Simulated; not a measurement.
# Mg2Bi2Ca, PBE: a self-consistent calculation at fixed positions

Program: an electronic-structure code (development build), plane waves with its own PAW datasets. The cell is strained, with displaced atoms. It was generated, and needn't be a real material.

## Input

Lengths are in Å, energies in eV and positions fractional. Keys for the starting density, mixing and convergence are left out.

```yaml
crystal:
  lattice:
    - [2.47605, 3.960168, 0.124795]
    - [-2.49484, 3.971017, 0.1837]
    - [-0.095643, 0.289193, 7.777554]
  atoms:
    - { symbol: Mg, position: [0.322461, 0.327861, 0.635236] }
    - { symbol: Mg, position: [0.678401, 0.659104, 0.352264] }
    - { symbol: Bi, position: [0.336846, 0.310201, 0.273975] }
    - { symbol: Bi, position: [0.716028, 0.561076, 0.787032] }
    - { symbol: Ca, position: [0.06214, 0.039424, 0.018824] }
kpoints:
  mp_grid: { grid: [4, 4, 3], shift: [0.5, 0.5, 0.0] }
magnetization:
  spin_polarized: false
scf:
  occupations: { method: fermi_dirac }
  lower_state_search: "off"
hamiltonian:
  pseudopotentials: { kind: paw }
  xc: pbe
basis:
  ecutwfc: 420
```

## Result

- Free energy: -30459.4705 eV per cell, -6091.8941 eV per atom (its zero depends on the PAW datasets)
- Energy extrapolated to zero smearing: -30459.4686 eV per cell
- Valence electrons: 60
- k-points at the start of the run: 24
- Spin: not polarised

Electrons near each atom are the smooth valence density's integral over a sphere (radii in Å: Mg 1.40, Bi 1.40, Ca 1.40). The spheres may overlap, only waves up to 11 Å⁻¹ are summed, and the values aren't ionic charges.

| Atom | Electrons |
|---|---|
| Mg 1 | 8.90 |
| Mg 2 | 8.88 |
| Bi 3 | 13.09 |
| Bi 4 | 13.03 |
| Ca 5 | 8.44 |

Long-wave Fourier components of the smooth valence density, as its integral over the cell times exp(-iG·r), in electrons:

| h k l | d, Å | Re | Im |
|---|---|---|---|
| 0 0 1 | 7.759 | -1.78 | -1.64 |
| 0 1 0 | 4.215 | -15.2 | -8.05 |
| 1 0 0 | 4.203 | -8.32 | -1.34 |
| 1 1 0 | 3.957 | -11.1 | -6.33 |
| 0 0 2 | 3.879 | -15.3 | 5.69 |
| 0 1 1 | 3.802 | 7.15 | -4.24 |
| 1 0 1 | 3.727 | 3.39 | 3.85 |
| 1 0 -1 | 3.665 | 17.3 | -1.04 |
| 1 1 1 | 3.639 | 17.3 | -3.98 |
| 0 1 -1 | 3.613 | 11.7 | 6.39 |
| 1 1 -1 | 3.422 | 4.86 | -10.2 |
| 0 1 2 | 2.945 | 4.62 | -3.60 |
| 1 1 2 | 2.882 | 23.3 | -3.67 |
| 1 0 2 | 2.880 | -2.80 | -6.30 |

This state isn't known to be the ground state.
